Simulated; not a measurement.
# As4KCrO6, r2SCAN: a self-consistent calculation at fixed positions

Program: an electronic-structure code (development build), plane waves with its own PAW datasets. The cell is a slab in vacuum. It was generated, and needn't be a real material.

## Input

Lengths are in Å, energies in eV and positions fractional. Keys for the starting density, mixing and convergence are left out.

```yaml
crystal:
  lattice:
    - [8.697521, 0.0, 0.0]
    - [-0.091041, 5.314144, 0.0]
    - [0.0, 0.0, 20.16884436]
  atoms:
    - { symbol: As, position: [0.282747, 0.901758, 0.57855791] }
    - { symbol: As, position: [0.284499, 0.409403, 0.49122171] }
    - { symbol: As, position: [0.691218, 0.870048, 0.57490612] }
    - { symbol: As, position: [0.697698, 0.39358, 0.49391299] }
    - { symbol: K, position: [0.996618, 0.921493, 0.43161632] }
    - { symbol: Cr, position: [0.498695, 0.91981, 0.42144209] }
    - { symbol: O, position: [0.181439, 0.149905, 0.53037305] }
    - { symbol: O, position: [0.185812, 0.667295, 0.53277685] }
    - { symbol: O, position: [0.186622, 0.383458, 0.42217128] }
    - { symbol: O, position: [0.787737, 0.159989, 0.53281373] }
    - { symbol: O, position: [0.815432, 0.405937, 0.42429262] }
    - { symbol: O, position: [0.811503, 0.636239, 0.53876287] }
kpoints:
  mp_grid: { grid: [2, 4, 1], shift: [0.5, 0.5, 0.0] }
magnetization:
  spin_polarized: false
scf:
  occupations: { method: fermi_dirac }
  lower_state_search: "off"
hamiltonian:
  pseudopotentials: { kind: paw }
  xc: r2scan
efield:
  axis: 3
  dipole_correction: true
basis:
  ecutwfc: 500
```

## Result

- Free energy: -27782.2770 eV per cell, -2315.1898 eV per atom (its zero depends on the PAW datasets)
- Energy extrapolated to zero smearing: -27782.1471 eV per cell
- Valence electrons: 119
- k-points at the start of the run: 4
- Spin: not polarised

Electrons near each atom are the smooth valence density's integral over a sphere (radii in Å: As 1.40, K 1.40, Cr 1.40, O 0.95). The spheres may overlap, only waves up to 11 Å⁻¹ are summed, and the values aren't ionic charges.

| Atom | Electrons |
|---|---|
| As 1 | 14.48 |
| As 2 | 15.55 |
| As 3 | 14.28 |
| As 4 | 15.59 |
| K 5 | 7.79 |
| Cr 6 | 12.57 |
| O 7 | 5.74 |
| O 8 | 5.80 |
| O 9 | 5.76 |
| O 10 | 5.82 |
| O 11 | 5.64 |
| O 12 | 5.75 |

Long-wave Fourier components of the smooth valence density, as its integral over the cell times exp(-iG·r), in electrons:

| h k l | d, Å | Re | Im |
|---|---|---|---|
| 0 0 1 | 20.169 | -110 | 1.60 |
| 0 0 2 | 10.084 | 85.9 | -3.26 |
| 1 0 0 | 8.696 | -7.25 | -0.55 |
| 1 0 1 | 7.986 | 6.13 | -0.59 |
| 1 0 -1 | 7.986 | 6.33 | 1.34 |
| 0 0 3 | 6.723 | -53.3 | 5.07 |
| 1 0 2 | 6.586 | -3.22 | 1.47 |
| 1 0 -2 | 6.586 | -3.93 | -1.35 |
| 1 0 3 | 5.319 | -0.55 | -1.50 |
| 1 0 -3 | 5.319 | 1.11 | 0.51 |
| 0 1 0 | 5.314 | 5.84 | 3.78 |
| 0 1 1 | 5.139 | -10.7 | 4.77 |
| 0 1 -1 | 5.139 | 4.81 | -8.11 |
| 0 0 4 | 5.042 | 20.9 | -6.99 |

This state isn't known to be the ground state.
